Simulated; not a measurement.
# V2Cl2O2, r2SCAN: a self-consistent calculation at fixed positions

Program: an electronic-structure code (development build), plane waves with its own PAW datasets. The cell is strained, with displaced atoms. It was generated, and needn't be a real material.

## Input

Lengths are in Å, energies in eV and positions fractional. Keys for the starting density, mixing and convergence are left out.

```yaml
crystal:
  lattice:
    - [3.771875, -0.055516, 0.011848]
    - [-0.048466, 3.300938, -0.023814]
    - [0.024792, -0.057082, 8.012276]
  atoms:
    - { symbol: V, position: [0.026103, 0.479448, 0.126371] }
    - { symbol: V, position: [0.487294, 0.980292, 0.894362] }
    - { symbol: Cl, position: [0.9803, 0.047292, 0.32737] }
    - { symbol: Cl, position: [0.471966, 0.511051, 0.688614] }
    - { symbol: O, position: [0.989099, 0.008111, 0.937091] }
    - { symbol: O, position: [0.526161, 0.475255, 0.055372] }
kpoints:
  mp_grid: { grid: [5, 6, 3], shift: [0.0, 0.0, 0.0] }
magnetization:
  spin_polarized: true
scf:
  occupations: { method: tetrahedron }
hamiltonian:
  pseudopotentials: { kind: paw }
  xc: r2scan
basis:
  ecutwfc: 500
```

## Result

- Free energy: -9145.8906 eV per cell, -1524.3151 eV per atom (its zero depends on the PAW datasets)
- Valence electrons: 52
- k-points at the start of the run: 46
- Spin: collinear
- Total spin moment of the cell: about 4.0 μB

Electrons near each atom are the smooth valence density's integral over a sphere (radii in Å: V 1.40, Cl 1.28, O 0.95). The spheres may overlap, only waves up to 11 Å⁻¹ are summed, and the values aren't ionic charges. The spin moments are the program's own, from other spheres that don't overlap.

| Atom | Electrons | Spin moment, μB |
|---|---|---|
| V 1 | 12.53 | 1.61 |
| V 2 | 12.73 | 1.41 |
| Cl 3 | 6.33 | 0.00 |
| Cl 4 | 6.31 | -0.01 |
| O 5 | 5.78 | -0.01 |
| O 6 | 5.80 | 0.00 |

Long-wave Fourier components of the smooth valence density, as its integral over the cell times exp(-iG·r), in electrons:

| h k l | d, Å | Re | Im |
|---|---|---|---|
| 0 0 1 | 8.011 | 23.2 | -0.61 |
| 0 0 2 | 4.006 | 3.60 | 0.65 |
| 1 0 0 | 3.771 | 0.03 | -1.36 |
| 1 0 1 | 3.419 | -0.57 | -16.2 |
| 1 0 -1 | 3.404 | -1.88 | 15.1 |
| 0 1 0 | 3.300 | -0.14 | -1.94 |
| 0 1 -1 | 3.066 | 3.16 | -8.28 |
| 0 1 1 | 3.036 | -2.31 | 7.41 |
| 1 0 2 | 2.754 | -2.90 | -4.19 |
| 1 0 -2 | 2.737 | -0.74 | 5.78 |
| 0 0 3 | 2.671 | 0.54 | 1.09 |
| 0 1 -2 | 2.565 | 3.37 | -23.7 |
| 0 1 2 | 2.529 | 0.82 | 23.2 |
| 1 -1 0 | 2.520 | -1.55 | 3.37 |

This state isn't known to be the ground state.
